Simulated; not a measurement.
# IrN2C2S2, PBE with spin-orbit coupling: a self-consistent calculation at fixed positions

Program: an electronic-structure code (development build), plane waves with its own PAW datasets. The cell is a known structure type with other elements put in, at an estimated volume. It was generated, and needn't be a real material.

## Input

Lengths are in Å, energies in eV and positions fractional. Keys for the starting density, mixing and convergence are left out.

```yaml
crystal:
  lattice:
    - [0.0, 3.87653398, 0.0]
    - [5.4103123, -1.93826649, 0.0]
    - [1.6431636, 0.0, -5.9867]
  atoms:
    - { symbol: Ir, position: [0.0, 0.0, 0.0], spin: 1, spin_axis: [0.0, 1.0, 0.0] }
    - { symbol: "N", position: [0.8555, 0.711, 0.8277] }
    - { symbol: "N", position: [0.1445, 0.289, 0.1723] }
    - { symbol: C, position: [0.7535, 0.507, 0.7722] }
    - { symbol: C, position: [0.2465, 0.493, 0.2278] }
    - { symbol: S, position: [0.6257, 0.2514, 0.7279] }
    - { symbol: S, position: [0.3743, 0.7486, 0.2721] }
kpoints:
  mp_grid: { grid: [5, 4, 3], shift: [0.0, 0.0, 0.0] }
magnetization:
  noncollinear: true
  spin_orbit: true
scf:
  occupations: { method: fermi_dirac }
hamiltonian:
  pseudopotentials: { kind: paw_fr }
  xc: pbe
basis:
  ecutwfc: 420
```

## Result

- Free energy: -15036.7256 eV per cell, -2148.1037 eV per atom (its zero depends on the PAW datasets)
- Energy extrapolated to zero smearing: -15036.6693 eV per cell
- Valence electrons: 47
- k-points at the start of the run: 31
- Spin: spinor wavefunctions
- Total spin moment of the cell: about (0.0, 0.0, 0.0) μB

Electrons near each atom are the smooth valence density's integral over a sphere (radii in Å: Ir 1.40, N 1.02, C 1.06, S 1.32). The spheres may overlap, only waves up to 11 Å⁻¹ are summed, and the values aren't ionic charges. The spin moments are the program's own, under a smooth weight round each atom that overlaps its neighbours', so an atom can show some of a neighbour's spin and they needn't add up to the total.

| Atom | Electrons | Spin moment (x, y, z), μB |
|---|---|---|
| Ir 1 | 15.69 | -0.01, 0.00, -0.01 |
| N 2 | 5.18 | 0.00, 0.00, 0.00 |
| N 3 | 5.18 | 0.00, 0.00, 0.00 |
| C 4 | 4.91 | 0.00, 0.00, 0.00 |
| C 5 | 4.91 | 0.00, 0.00, 0.00 |
| S 6 | 5.97 | 0.00, 0.00, 0.00 |
| S 7 | 5.97 | 0.00, 0.00, 0.00 |

Long-wave Fourier components of the smooth valence density, as its integral over the cell times exp(-iG·r), in electrons:

| h k l | d, Å | Re | Im |
|---|---|---|---|
| 0 0 1 | 5.987 | 18.5 | 0.00 |
| 0 1 0 | 5.217 | 5.28 | 0.00 |
| 0 1 1 | 4.579 | 12.1 | 0.00 |
| 1 0 0 | 3.634 | 11.7 | 0.00 |
| 1 -1 0 | 3.634 | 11.7 | 0.00 |
| 0 1 -1 | 3.501 | 9.92 | 0.00 |
| 1 0 1 | 3.242 | -0.59 | 0.00 |
| 1 -1 -1 | 3.242 | -0.59 | 0.00 |
| 0 0 2 | 2.993 | -3.01 | 0.00 |
| 1 0 -1 | 2.987 | 24.8 | 0.00 |
| 1 -1 1 | 2.987 | 24.8 | 0.00 |
| 0 1 2 | 2.956 | 8.35 | 0.00 |
| 0 2 1 | 2.664 | 10.2 | 0.00 |
| 0 2 0 | 2.609 | 3.09 | 0.00 |

This state isn't known to be the ground state.
